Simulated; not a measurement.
# K2Co2S4, a composed functional: a self-consistent calculation at fixed positions

Program: an electronic-structure code (development build), plane waves with its own PAW datasets. The cell is a known structure type with other elements put in, at an estimated volume. It was generated, and needn't be a real material.

## Input

Lengths are in Å, energies in eV and positions fractional. Keys for the starting density, mixing and convergence are left out.

```yaml
crystal:
  lattice:
    - [4.637987, 0.0, 0.0]
    - [0.0, 4.637987, 0.0]
    - [0.0, 0.0, 9.079002]
  atoms:
    - { symbol: K, position: [0.25, 0.25, 0.6975] }
    - { symbol: K, position: [0.75, 0.75, 0.3025] }
    - { symbol: Co, position: [0.25, 0.25, 0.0933] }
    - { symbol: Co, position: [0.75, 0.75, 0.9067] }
    - { symbol: S, position: [0.25, 0.25, 0.3488] }
    - { symbol: S, position: [0.75, 0.75, 0.6512] }
    - { symbol: S, position: [0.75, 0.25, 0.0] }
    - { symbol: S, position: [0.25, 0.75, 0.0] }
kpoints:
  mp_grid: { grid: [4, 4, 2], shift: [0.0, 0.0, 0.5] }
magnetization:
  spin_polarized: false
scf:
  occupations: { method: fermi_dirac }
  lower_state_search: "off"
hamiltonian:
  pseudopotentials: { kind: paw }
  xc: { exchange: r2scan, correlation: pbe }
basis:
  ecutwfc: 500
```

## Result

- Free energy: -16973.7956 eV per cell, -2121.7244 eV per atom (its zero depends on the PAW datasets)
- Energy extrapolated to zero smearing: -16973.6100 eV per cell
- Valence electrons: 76
- k-points at the start of the run: 6
- Spin: not polarised

Electrons near each atom are the smooth valence density's integral over a sphere (radii in Å: K 1.40, Co 1.39, S 1.32). The spheres may overlap, only waves up to 11 Å⁻¹ are summed, and the values aren't ionic charges.

| Atom | Electrons |
|---|---|
| K 1 | 7.82 |
| K 2 | 7.82 |
| Co 3 | 16.35 |
| Co 4 | 16.35 |
| S 5 | 5.19 |
| S 6 | 5.19 |
| S 7 | 5.28 |
| S 8 | 5.28 |

Long-wave Fourier components of the smooth valence density, as its integral over the cell times exp(-iG·r), in electrons:

| h k l | d, Å | Re | Im |
|---|---|---|---|
| 0 0 1 | 9.079 | 26.2 | 0.00 |
| 0 0 2 | 4.540 | 6.25 | 0.00 |
| 0 1 1 | 4.130 | -10.3 | 0.00 |
| 0 1 -1 | 4.130 | 10.3 | 0.00 |
| 1 0 1 | 4.130 | -10.3 | 0.00 |
| 1 0 -1 | 4.130 | 10.3 | 0.00 |
| 1 1 0 | 3.280 | -36.9 | 0.00 |
| 1 -1 0 | 3.280 | 36.9 | 0.00 |
| 0 1 2 | 3.244 | -24.9 | 0.00 |
| 0 1 -2 | 3.244 | 24.9 | 0.00 |
| 1 0 2 | 3.244 | -24.9 | 0.00 |
| 1 0 -2 | 3.244 | 24.9 | 0.00 |
| 1 1 1 | 3.084 | -9.21 | 0.00 |
| 1 1 -1 | 3.084 | -9.21 | 0.00 |

This state isn't known to be the ground state.
